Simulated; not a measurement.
# AgSi, revPBE: a self-consistent calculation at fixed positions

Program: an electronic-structure code (development build), plane waves with its own PAW datasets. The cell is a known structure type with other elements put in, then strained and with its atoms displaced. It was generated, and needn't be a real material.

## Input

Lengths are in Å, energies in eV and positions fractional. Keys for the starting density, mixing and convergence are left out.

```yaml
crystal:
  lattice:
    - [3.200508, 0.022263, 0.009326]
    - [0.022263, 3.220156, 0.00216]
    - [0.009326, 0.00216, 3.167879]
  atoms:
    - { symbol: Ag, position: [0.021711, 0.017107, 0.968979] }
    - { symbol: Si, position: [0.45331, 0.457881, 0.497181] }
kpoints:
  mp_grid: { grid: [6, 6, 6], shift: [0.0, 0.0, 0.5] }
magnetization:
  spin_polarized: false
scf:
  occupations: { method: cold, width: 0.1514 }
  lower_state_search: "off"
hamiltonian:
  pseudopotentials: { kind: paw }
  xc: revpbe
basis:
  ecutwfc: 420
```

## Result

- Free energy: -8233.1589 eV per cell, -4116.5795 eV per atom (its zero depends on the PAW datasets)
- Energy extrapolated to zero smearing: -8233.1583 eV per cell
- Valence electrons: 23
- k-points at the start of the run: 108
- Spin: not polarised

Electrons near each atom are the smooth valence density's integral over a sphere (radii in Å: Ag 1.40, Si 1.40). The spheres may overlap, only waves up to 11 Å⁻¹ are summed, and the values aren't ionic charges.

| Atom | Electrons |
|---|---|
| Ag 1 | 18.22 |
| Si 2 | 3.21 |

Long-wave Fourier components of the smooth valence density, as its integral over the cell times exp(-iG·r), in electrons:

| h k l | d, Å | Re | Im |
|---|---|---|---|
| 0 1 0 | 3.220 | 11.9 | -1.76 |
| 1 0 0 | 3.200 | 11.9 | -2.17 |
| 0 0 1 | 3.168 | 11.6 | 2.52 |
| 1 1 0 | 2.286 | 9.76 | -2.29 |
| 0 1 1 | 2.260 | 9.90 | 0.90 |
| 1 0 1 | 2.258 | 9.91 | 0.63 |
| 0 1 -1 | 2.257 | 9.47 | -2.86 |
| 1 -1 0 | 2.254 | 9.91 | -0.28 |
| 1 0 -1 | 2.245 | 9.31 | -3.11 |
| 1 1 1 | 1.858 | 7.52 | -0.32 |
| 1 1 -1 | 1.849 | 6.79 | -3.09 |
| 1 -1 1 | 1.839 | 7.35 | 1.22 |
| 1 -1 -1 | 1.834 | 7.24 | -1.62 |
| 0 2 0 | 1.610 | 5.57 | -1.31 |

This state isn't known to be the ground state.
